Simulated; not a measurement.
# Th2Br8, a composed functional +U: a self-consistent calculation at fixed positions

Program: an electronic-structure code (development build), plane waves with its own PAW datasets. The cell is strained, with displaced atoms. It was generated, and needn't be a real material.

## Input

Lengths are in Å, energies in eV and positions fractional. Keys for the starting density, mixing and convergence are left out.

```yaml
crystal:
  lattice:
    - [-4.694526, 4.512232, 4.158116]
    - [4.584704, -4.206271, 3.689114]
    - [4.691185, 4.20293, -3.812993]
  atoms:
    - { symbol: Th, position: [0.026083, 0.046125, 0.033135] }
    - { symbol: Th, position: [0.729556, 0.247649, 0.49526] }
    - { symbol: Br, position: [0.202436, 0.915771, 0.293636] }
    - { symbol: Br, position: [0.656686, 0.870703, 0.193244] }
    - { symbol: Br, position: [0.649658, 0.94638, 0.744386] }
    - { symbol: Br, position: [0.645503, 0.42374, 0.745865] }
    - { symbol: Br, position: [0.55881, 0.318991, 0.191859] }
    - { symbol: Br, position: [0.1341, 0.798524, 0.785731] }
    - { symbol: Br, position: [0.1531, 0.401257, 0.801144] }
    - { symbol: Br, position: [0.060097, 0.397509, 0.276765] }
kpoints:
  mp_grid: { grid: [3, 3, 3], shift: [0.5, 0.5, 0.0] }
magnetization:
  spin_polarized: false
scf:
  occupations: { method: fermi_dirac }
  lower_state_search: "off"
hamiltonian:
  pseudopotentials: { kind: paw }
  xc: { exchange: rpbe, correlation: lyp }
  hubbard:
    projectors: all-electron-ortho-atomic
    sites: [{ species: Th, l: f, u_eff: 7.63 }]
basis:
  ecutwfc: 420
```

## Result

- Free energy: -48789.5746 eV per cell, -4878.9575 eV per atom (its zero depends on the PAW datasets)
- Energy extrapolated to zero smearing: -48789.5746 eV per cell
- Valence electrons: 80
- k-points at the start of the run: 14
- Spin: not polarised

Electrons near each atom are the smooth valence density's integral over a sphere (radii in Å: Th 1.40, Br 1.40). The spheres may overlap, only waves up to 11 Å⁻¹ are summed, and the values aren't ionic charges.

| Atom | Electrons |
|---|---|
| Th 1 | 8.52 |
| Th 2 | 8.65 |
| Br 3 | 6.29 |
| Br 4 | 6.17 |
| Br 5 | 6.26 |
| Br 6 | 6.33 |
| Br 7 | 6.34 |
| Br 8 | 6.18 |
| Br 9 | 6.18 |
| Br 10 | 6.23 |

Eigenvalues of the Hubbard occupation matrices (for one spin):

- Th 1 5f: 0.01 0.01 0.02 0.02 0.03 0.04 0.06
- Th 2 5f: 0.01 0.02 0.02 0.03 0.04 0.05 0.06

Long-wave Fourier components of the smooth valence density, as its integral over the cell times exp(-iG·r), in electrons:

| h k l | d, Å | Re | Im |
|---|---|---|---|
| 0 0 1 | 6.346 | 4.07 | -1.38 |
| 1 -1 0 | 6.340 | -6.25 | -0.03 |
| 1 0 -1 | 6.063 | 8.45 | -7.72 |
| 1 0 0 | 6.058 | 6.11 | 6.48 |
| 0 1 0 | 5.902 | 7.48 | -11.0 |
| 0 1 -1 | 5.603 | 9.86 | 11.0 |
| 1 -1 -1 | 4.637 | 14.7 | 4.68 |
| 1 -1 1 | 4.348 | 12.4 | 0.85 |
| 1 1 -1 | 3.913 | 2.95 | -1.51 |
| 2 -1 -1 | 3.719 | -0.22 | 0.59 |
| 0 1 1 | 3.646 | 1.63 | -0.36 |
| 2 -1 0 | 3.638 | -0.92 | 1.80 |
| 1 0 -2 | 3.608 | -3.80 | -1.86 |
| 1 0 1 | 3.605 | 3.22 | -5.21 |

This state isn't known to be the ground state.
